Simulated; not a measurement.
# YbSbO6Eu2F, PBE: a self-consistent calculation at fixed positions

Program: an electronic-structure code (development build), plane waves with its own PAW datasets. The cell is a crystal's, with a point defect. It was generated, and needn't be a real material.

## Input

Lengths are in Å, energies in eV and positions fractional. Keys for the starting density, mixing and convergence are left out.

```yaml
crystal:
  lattice:
    - [-0.038146, 4.409517, 4.327415]
    - [4.050949, 0.108729, 4.18054]
    - [4.178935, 4.390628, -0.019258]
  atoms:
    - { symbol: Yb, position: [0.501614, 0.492174, 0.50666] }
    - { symbol: Sb, position: [0.000903, 0.997244, 0.004991] }
    - { symbol: O, position: [0.764044, 0.232125, 0.234217] }
    - { symbol: O, position: [0.234234, 0.763036, 0.235224] }
    - { symbol: O, position: [0.238148, 0.757118, 0.774054] }
    - { symbol: O, position: [0.758688, 0.242029, 0.764605] }
    - { symbol: O, position: [0.230906, 0.23929, 0.760949] }
    - { symbol: O, position: [0.764417, 0.757781, 0.231611] }
    - { symbol: Eu, position: [0.256557, 0.242225, 0.247526] }
    - { symbol: Eu, position: [0.754475, 0.750199, 0.751032] }
    - { symbol: F, position: [0.002371, 0.695152, 0.986594] }
kpoints:
  mp_grid: { grid: [4, 4, 4], shift: [0.5, 0.5, 0.5] }
magnetization:
  spin_polarized: false
scf:
  occupations: { method: fermi_dirac }
  lower_state_search: "off"
hamiltonian:
  pseudopotentials: { kind: paw }
  xc: pbe
basis:
  ecutwfc: 420
```

## Result

- Free energy: -42008.5690 eV per cell, -3818.9608 eV per atom (its zero depends on the PAW datasets)
- Energy extrapolated to zero smearing: -42007.7039 eV per cell
- Valence electrons: 116
- k-points at the start of the run: 32
- Spin: not polarised

Electrons near each atom are the smooth valence density's integral over a sphere (radii in Å: Yb 1.40, Sb 1.40, O 0.95, Eu 1.40, F 0.96). The spheres may overlap, only waves up to 11 Å⁻¹ are summed, and the values aren't ionic charges.

| Atom | Electrons |
|---|---|
| Yb 1 | 22.38 |
| Sb 2 | 14.43 |
| O 3 | 5.73 |
| O 4 | 5.66 |
| O 5 | 5.92 |
| O 6 | 5.64 |
| O 7 | 5.68 |
| O 8 | 5.82 |
| Eu 9 | 14.68 |
| Eu 10 | 14.69 |
| F 11 | 7.21 |

Long-wave Fourier components of the smooth valence density, as its integral over the cell times exp(-iG·r), in electrons:

| h k l | d, Å | Re | Im |
|---|---|---|---|
| 1 0 0 | 4.979 | 0.24 | 0.12 |
| 0 0 1 | 4.954 | 1.20 | 0.99 |
| 1 1 1 | 4.916 | -8.64 | 5.46 |
| 0 1 0 | 4.754 | -7.79 | 4.93 |
| 1 0 1 | 4.343 | 22.4 | -0.43 |
| 1 1 0 | 4.260 | 14.5 | 6.85 |
| 0 1 1 | 4.131 | 14.0 | 4.72 |
| 2 1 1 | 3.088 | 34.5 | 2.68 |
| 1 1 2 | 3.027 | 33.7 | 4.13 |
| 1 0 -1 | 3.027 | 41.5 | -0.43 |
| 0 1 -1 | 2.996 | 34.3 | 8.12 |
| 1 -1 0 | 2.961 | 33.5 | -7.03 |
| 1 2 1 | 2.908 | 31.3 | -3.34 |
| 2 1 2 | 2.630 | -9.13 | 4.57 |

This state isn't known to be the ground state.
